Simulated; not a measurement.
# Br6Ti2Cs2, PBE: a self-consistent calculation at fixed positions

Program: an electronic-structure code (development build), plane waves with its own PAW datasets. The cell matches entry 8103963 of the Crystallography Open Database, at 0.998 times its volume per atom.

## Input

Lengths are in Å, energies in eV and positions fractional. Keys for the starting density, mixing and convergence are left out.

```yaml
crystal:
  lattice:
    - [3.824898, 6.624917, 0.0]
    - [-3.824898, 6.624917, 0.0]
    - [0.0, 0.0, 6.351848]
  atoms:
    - { symbol: Br, position: [0.163, 0.163, 0.25] }
    - { symbol: Br, position: [0.837, 0.326, 0.75] }
    - { symbol: Br, position: [0.674, 0.163, 0.25] }
    - { symbol: Br, position: [0.837, 0.837, 0.75] }
    - { symbol: Br, position: [0.163, 0.674, 0.25] }
    - { symbol: Br, position: [0.326, 0.837, 0.75] }
    - { symbol: Ti, position: [0.0, 0.0, 0.0] }
    - { symbol: Ti, position: [0.0, 0.0, 0.5] }
    - { symbol: Cs, position: [0.3333, 0.3334, 0.75] }
    - { symbol: Cs, position: [0.6666, 0.6667, 0.25] }
kpoints:
  mp_grid: { grid: [3, 3, 3], shift: [0.0, 0.0, 0.0] }
magnetization:
  spin_polarized: false
scf:
  occupations: { method: fermi_dirac }
  lower_state_search: "off"
hamiltonian:
  pseudopotentials: { kind: paw }
  xc: pbe
basis:
  ecutwfc: 420
```

## Result

- Free energy: -33053.5831 eV per cell, -3305.3583 eV per atom (its zero depends on the PAW datasets)
- Energy extrapolated to zero smearing: -33053.3811 eV per cell
- Valence electrons: 84
- k-points at the start of the run: 8
- Spin: not polarised

Electrons near each atom are the smooth valence density's integral over a sphere (radii in Å: Br 1.40, Ti 1.40, Cs 1.40). The spheres may overlap, only waves up to 11 Å⁻¹ are summed, and the values aren't ionic charges.

| Atom | Electrons |
|---|---|
| Br 1 | 6.13 |
| Br 2 | 6.13 |
| Br 3 | 6.13 |
| Br 4 | 6.13 |
| Br 5 | 6.13 |
| Br 6 | 6.13 |
| Ti 7 | 10.75 |
| Ti 8 | 10.75 |
| Cs 9 | 6.68 |
| Cs 10 | 6.68 |

Long-wave Fourier components of the smooth valence density, as its integral over the cell times exp(-iG·r), in electrons:

| h k l | d, Å | Re | Im |
|---|---|---|---|
| 0 1 0 | 6.625 | 21.1 | 0.00 |
| 1 0 0 | 6.625 | 21.1 | 0.00 |
| 1 1 0 | 6.625 | 21.1 | 0.00 |
| 0 1 1 | 4.585 | 1.34 | 0.00 |
| 0 1 -1 | 4.585 | -1.34 | 0.00 |
| 1 0 1 | 4.585 | 1.34 | 0.00 |
| 1 0 -1 | 4.585 | -1.34 | 0.00 |
| 1 1 1 | 4.585 | -1.34 | 0.00 |
| 1 1 -1 | 4.585 | 1.34 | 0.00 |
| 1 -1 0 | 3.825 | 17.7 | 0.01 |
| 1 2 0 | 3.825 | 17.7 | 0.00 |
| 2 1 0 | 3.825 | 17.7 | 0.00 |
| 0 2 0 | 3.312 | 2.02 | 0.00 |
| 2 0 0 | 3.312 | 2.02 | 0.00 |

This state isn't known to be the ground state.
